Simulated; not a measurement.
# Na2Sc2Se4, B3LYP: a self-consistent calculation at fixed positions

Program: an electronic-structure code (development build), plane waves with its own PAW datasets. The cell is strained, with displaced atoms. It was generated, and needn't be a real material.

## Input

Lengths are in Å, energies in eV and positions fractional. Keys for the starting density, mixing and convergence are left out.

```yaml
crystal:
  lattice:
    - [6.052637, 3.088467, 0.082707]
    - [-2.111276, 3.250812, -0.040495]
    - [2.126043, 1.009775, 7.022006]
  atoms:
    - { symbol: Na, position: [0.018594, 0.006644, 0.005679] }
    - { symbol: Na, position: [0.46553, 0.477556, 0.015711] }
    - { symbol: Sc, position: [0.991588, 0.468615, 0.520202] }
    - { symbol: Sc, position: [0.472343, 0.994166, 0.518787] }
    - { symbol: Se, position: [0.245932, 0.460807, 0.731309] }
    - { symbol: Se, position: [0.740788, 0.978208, 0.720232] }
    - { symbol: Se, position: [0.194453, 0.075234, 0.300167] }
    - { symbol: Se, position: [0.70981, 0.5515, 0.286174] }
kpoints:
  mp_grid: { grid: [2, 3, 2], shift: [0, 0, 0] }
magnetization:
  spin_polarized: false
scf:
  occupations: { method: fermi_dirac }
hamiltonian:
  pseudopotentials: { kind: paw }
  xc: b3lyp
basis:
  ecutwfc: 420
```

## Result

The hybrid ran on the mesh above. Its free energy and density were then corrected to a 3×5×3 mesh, by adding the change that a BLYP run showed between the two meshes.

- Free energy: -29192.4831 eV per cell, -3649.0604 eV per atom (its zero depends on the PAW datasets)
- Valence electrons: 104
- k-points at the start of the run: 8
- Spin: not polarised

Electrons near each atom are the smooth valence density's integral over a sphere (radii in Å: Na 1.40, Sc 1.40, Se 1.40). The spheres may overlap, only waves up to 11 Å⁻¹ are summed, and the values aren't ionic charges.

| Atom | Electrons |
|---|---|
| Na 1 | 8.30 |
| Na 2 | 8.28 |
| Sc 3 | 9.58 |
| Sc 4 | 9.45 |
| Se 5 | 15.26 |
| Se 6 | 15.20 |
| Se 7 | 15.28 |
| Se 8 | 15.13 |

Long-wave Fourier components of the smooth valence density, as its integral over the cell times exp(-iG·r), in electrons:

| h k l | d, Å | Re | Im |
|---|---|---|---|
| 0 0 1 | 6.992 | -14.9 | 1.92 |
| 1 0 0 | 6.389 | 1.13 | -3.32 |
| 1 0 1 | 5.740 | 0.26 | -2.54 |
| 1 0 -1 | 4.098 | -1.22 | -0.53 |
| 0 1 0 | 3.855 | -0.29 | -5.68 |
| 1 0 2 | 3.601 | 2.69 | -1.94 |
| 0 0 2 | 3.496 | -15.9 | -0.11 |
| 1 -1 0 | 3.444 | 19.1 | 5.52 |
| 0 1 -1 | 3.403 | -1.46 | -0.69 |
| 1 -1 1 | 3.356 | -17.6 | -12.5 |
| 0 1 1 | 3.349 | -1.74 | 2.10 |
| 2 0 1 | 3.347 | -2.37 | -1.59 |
| 2 0 0 | 3.195 | -16.0 | -10.6 |
| 1 1 0 | 3.174 | -7.11 | -2.20 |

This state isn't known to be the ground state.
